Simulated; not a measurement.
# NbS2Na, ωPBEh: a self-consistent calculation at fixed positions

Program: an electronic-structure code (development build), plane waves with its own PAW datasets. The cell is a known structure type with other elements put in, then strained and with its atoms displaced. It was generated, and needn't be a real material.

## Input

Lengths are in Å, energies in eV and positions fractional. Keys for the starting density, mixing and convergence are left out.

```yaml
crystal:
  lattice:
    - [1.667727, 2.891117, 0.059954]
    - [-1.651444, 2.881716, 0.071608]
    - [-0.029831, -1.765216, 7.017751]
  atoms:
    - { symbol: Nb, position: [0.04316, 0.991122, 0.021907] }
    - { symbol: S, position: [0.623749, 0.614414, 0.816848] }
    - { symbol: Na, position: [0.843409, 0.835947, 0.495337] }
    - { symbol: S, position: [0.380694, 0.403384, 0.195666] }
kpoints:
  mp_grid: { grid: [4, 4, 2], shift: [0, 0, 0] }
magnetization:
  spin_polarized: false
scf:
  occupations: { method: gaussian, width: 0.0223 }
hamiltonian:
  pseudopotentials: { kind: paw }
  xc: wpbeh
basis:
  ecutwfc: 420
```

## Result

The hybrid ran on the mesh above. Its free energy and density were then corrected to a 6×6×3 mesh, by adding the change that a PBE run showed between the two meshes.

- Free energy: -7849.5389 eV per cell, -1962.3847 eV per atom (its zero depends on the PAW datasets)
- Valence electrons: 34
- k-points at the start of the run: 20
- Spin: not polarised

Electrons near each atom are the smooth valence density's integral over a sphere (radii in Å: Nb 1.40, S 1.32, Na 1.40). The spheres may overlap, only waves up to 11 Å⁻¹ are summed, and the values aren't ionic charges.

| Atom | Electrons |
|---|---|
| Nb 1 | 12.01 |
| S 2 | 5.68 |
| Na 3 | 8.30 |
| S 4 | 5.98 |

Long-wave Fourier components of the smooth valence density, as the integral over the cell of the density times exp(-iG·r), in electrons:

| h k l | d, Å | Re | Im |
|---|---|---|---|
| 0 0 1 | 7.056 | 6.83 | -1.94 |
| 0 0 2 | 3.528 | 9.68 | -1.36 |
| 1 0 0 | 2.864 | 6.24 | 3.75 |
| 0 1 0 | 2.854 | 5.90 | 6.19 |
| 1 1 -1 | 2.841 | 4.76 | -6.34 |
| 1 1 0 | 2.815 | 4.13 | 4.47 |
| 1 0 -1 | 2.771 | 4.21 | -6.09 |
| 0 1 -1 | 2.750 | 3.88 | -4.25 |
| 0 1 1 | 2.554 | -0.77 | -5.54 |
| 1 0 1 | 2.550 | -1.67 | -7.32 |
| 1 1 -2 | 2.486 | 0.24 | 5.95 |
| 1 1 1 | 2.436 | 10.8 | -7.56 |
| 1 0 -2 | 2.366 | 11.6 | 5.00 |
| 0 0 3 | 2.352 | -4.17 | -2.14 |

This state isn't known to be the ground state.
